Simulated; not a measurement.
# TmCo5, PBE: a self-consistent calculation at fixed positions

Program: an electronic-structure code (development build), plane waves with its own PAW datasets. The cell is a known structure type with other elements put in, then strained and with its atoms displaced. It was generated, and needn't be a real material.

## Input

Lengths are in Å, energies in eV and positions fractional. Keys for the starting density, mixing and convergence are left out.

```yaml
crystal:
  lattice:
    - [4.85599, -0.001576, 0.009392]
    - [-2.42936, 4.198839, -0.005363]
    - [0.00748, -0.000613, 3.86888]
  atoms:
    - { symbol: Tm, position: [0.017568, 0.046092, 0.992053] }
    - { symbol: Co, position: [0.316264, 0.658742, 0.003939] }
    - { symbol: Co, position: [0.644852, 0.315401, 0.959135] }
    - { symbol: Co, position: [0.498099, 0.008415, 0.50965] }
    - { symbol: Co, position: [0.518129, 0.467176, 0.508478] }
    - { symbol: Co, position: [0.045979, 0.526662, 0.499849] }
kpoints:
  mp_grid: { grid: [4, 4, 5], shift: [0.0, 0.0, 0.5] }
magnetization:
  spin_polarized: false
scf:
  occupations: { method: fermi_dirac }
  lower_state_search: "off"
hamiltonian:
  pseudopotentials: { kind: paw }
  xc: pbe
basis:
  ecutwfc: 420
```

## Result

- Free energy: -38540.8438 eV per cell, -6423.4740 eV per atom (its zero depends on the PAW datasets)
- Energy extrapolated to zero smearing: -38540.4669 eV per cell
- Valence electrons: 108
- k-points at the start of the run: 42
- Spin: not polarised

Electrons near each atom are the smooth valence density's integral over a sphere (radii in Å: Tm 1.40, Co 1.39). The spheres may overlap, only waves up to 11 Å⁻¹ are summed, and the values aren't ionic charges.

| Atom | Electrons |
|---|---|
| Tm 1 | 21.06 |
| Co 2 | 17.05 |
| Co 3 | 17.26 |
| Co 4 | 17.24 |
| Co 5 | 17.21 |
| Co 6 | 17.09 |

Long-wave Fourier components of the smooth valence density, as its integral over the cell times exp(-iG·r), in electrons:

| h k l | d, Å | Re | Im |
|---|---|---|---|
| 1 -1 0 | 4.205 | -11.7 | -1.03 |
| 1 0 0 | 4.202 | -11.3 | -6.51 |
| 0 1 0 | 4.198 | -9.82 | -7.73 |
| 0 0 1 | 3.869 | 3.45 | 5.72 |
| 1 -1 1 | 2.852 | 18.5 | 5.04 |
| 1 0 1 | 2.851 | 12.8 | -3.73 |
| 0 1 -1 | 2.845 | 11.5 | -3.58 |
| 0 1 1 | 2.845 | 18.6 | -4.06 |
| 1 -1 -1 | 2.842 | 12.2 | 6.43 |
| 1 0 -1 | 2.842 | 18.3 | 1.16 |
| 2 -1 0 | 2.428 | 26.3 | 14.6 |
| 1 -2 0 | 2.425 | 24.7 | 10.1 |
| 1 1 0 | 2.424 | 24.2 | 5.59 |
| 2 -2 0 | 2.102 | 29.4 | -3.62 |

This state isn't known to be the ground state.
